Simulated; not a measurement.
# Pt3Pu, PBE: a self-consistent calculation at fixed positions

Program: an electronic-structure code (development build), plane waves with its own PAW datasets. The cell matches entry 1523570 of the Crystallography Open Database, at 1.000 times its volume per atom.

## Input

Lengths are in Å, energies in eV and positions fractional. Keys for the starting density, mixing and convergence are left out.

```yaml
crystal:
  lattice:
    - [4.104698, 0.0, 0.0]
    - [0.0, 4.104698, 0.0]
    - [0.0, 0.0, 4.104698]
  atoms:
    - { symbol: Pt, position: [0.0, 0.5, 0.5] }
    - { symbol: Pt, position: [0.5, 0.0, 0.5] }
    - { symbol: Pt, position: [0.5, 0.5, 0.0] }
    - { symbol: Pu, position: [0.0, 0.0, 0.0] }
kpoints:
  mp_grid: { grid: [5, 5, 5], shift: [0.5, 0.5, 0.5] }
magnetization:
  spin_polarized: false
scf:
  occupations: { method: fermi_dirac }
  lower_state_search: "off"
hamiltonian:
  pseudopotentials: { kind: paw }
  xc: pbe
basis:
  ecutwfc: 420
```

## Result

- Free energy: -52641.8931 eV per cell, -13160.4733 eV per atom (its zero depends on the PAW datasets)
- Energy extrapolated to zero smearing: -52641.5878 eV per cell
- Valence electrons: 70
- k-points at the start of the run: 10
- Spin: not polarised

Electrons near each atom are the smooth valence density's integral over a sphere (radii in Å: Pt 1.40, Pu 1.40). The spheres may overlap, only waves up to 11 Å⁻¹ are summed, and the values aren't ionic charges.

| Atom | Electrons |
|---|---|
| Pt 1 | 17.06 |
| Pt 2 | 17.06 |
| Pt 3 | 17.06 |
| Pu 4 | 13.45 |

Long-wave Fourier components of the smooth valence density, as the integral over the cell of the density times exp(-iG·r), in electrons:

| h k l | d, Å | Re | Im |
|---|---|---|---|
| 0 0 1 | 4.105 | -3.30 | 0.00 |
| 0 1 0 | 4.105 | -3.30 | 0.00 |
| 1 0 0 | 4.105 | -3.30 | 0.00 |
| 0 1 1 | 2.902 | -3.48 | 0.00 |
| 0 1 -1 | 2.902 | -3.48 | 0.00 |
| 1 0 1 | 2.902 | -3.48 | 0.00 |
| 1 0 -1 | 2.902 | -3.48 | 0.00 |
| 1 1 0 | 2.902 | -3.48 | 0.00 |
| 1 -1 0 | 2.902 | -3.48 | 0.00 |
| 1 1 1 | 2.370 | 29.8 | 0.00 |
| 1 1 -1 | 2.370 | 29.8 | 0.00 |
| 1 -1 1 | 2.370 | 29.8 | 0.00 |
| 1 -1 -1 | 2.370 | 29.8 | 0.00 |
| 0 0 2 | 2.052 | 23.6 | 0.00 |

This state isn't known to be the ground state.
